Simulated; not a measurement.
# La2Si2S4O2, PBE: a self-consistent calculation at fixed positions

Program: an electronic-structure code (development build), plane waves with its own PAW datasets. The cell is disordered. It was generated, and needn't be a real material.

## Input

Lengths are in Å, energies in eV and positions fractional. Keys for the starting density, mixing and convergence are left out.

```yaml
crystal:
  lattice:
    - [5.792009, 0.104663, 0.222525]
    - [0.173194, 6.161773, -0.418878]
    - [0.006579, -0.911196, 5.830937]
  atoms:
    - { symbol: La, position: [0.420563, 0.067862, 0.604736] }
    - { symbol: La, position: [0.140777, 0.809766, 0.04638] }
    - { symbol: Si, position: [0.566394, 0.468345, 0.996498] }
    - { symbol: Si, position: [0.916843, 0.164231, 0.452097] }
    - { symbol: S, position: [0.33368, 0.566059, 0.552262] }
    - { symbol: S, position: [0.922001, 0.444199, 0.225711] }
    - { symbol: S, position: [0.876947, 0.176004, 0.864426] }
    - { symbol: S, position: [0.616837, 0.015113, 0.098102] }
    - { symbol: O, position: [0.587702, 0.34848, 0.323169] }
    - { symbol: O, position: [0.066939, 0.413645, 0.722918] }
kpoints:
  mp_grid: { grid: [3, 3, 3], shift: [0.5, 0.5, 0.0] }
magnetization:
  spin_polarized: false
scf:
  occupations: { method: fermi_dirac }
  lower_state_search: "off"
hamiltonian:
  pseudopotentials: { kind: paw }
  xc: pbe
basis:
  ecutwfc: 420
```

## Result

- Free energy: -18512.4517 eV per cell, -1851.2452 eV per atom (its zero depends on the PAW datasets)
- Energy extrapolated to zero smearing: -18512.3445 eV per cell
- Valence electrons: 66
- k-points at the start of the run: 14
- Spin: not polarised

Electrons near each atom are the smooth valence density's integral over a sphere (radii in Å: La 1.40, Si 1.40, S 1.32, O 0.95). The spheres may overlap, only waves up to 11 Å⁻¹ are summed, and the values aren't ionic charges.

| Atom | Electrons |
|---|---|
| La 1 | 8.19 |
| La 2 | 8.17 |
| Si 3 | 2.97 |
| Si 4 | 3.23 |
| S 5 | 5.16 |
| S 6 | 5.33 |
| S 7 | 5.43 |
| S 8 | 5.30 |
| O 9 | 5.50 |
| O 10 | 5.47 |

Long-wave Fourier components of the smooth valence density, as its integral over the cell times exp(-iG·r), in electrons:

| h k l | d, Å | Re | Im |
|---|---|---|---|
| 0 1 0 | 6.017 | -0.98 | -10.7 |
| 1 0 0 | 5.785 | -0.07 | -2.26 |
| 0 0 1 | 5.750 | 1.17 | -0.06 |
| 0 1 -1 | 4.715 | 1.55 | 4.97 |
| 1 1 0 | 4.285 | 4.63 | 2.53 |
| 1 0 1 | 4.178 | 15.0 | 7.34 |
| 1 -1 0 | 4.065 | -15.0 | -0.83 |
| 1 0 -1 | 3.986 | -0.09 | 0.71 |
| 0 1 1 | 3.760 | 5.80 | 7.98 |
| 1 1 -1 | 3.660 | 3.33 | 7.41 |
| 1 -1 1 | 3.650 | -11.5 | -1.43 |
| 1 1 1 | 3.248 | 5.99 | -6.15 |
| 1 -1 -1 | 3.064 | 6.67 | -0.08 |
| 0 2 0 | 3.009 | 5.67 | 4.25 |

This state isn't known to be the ground state.
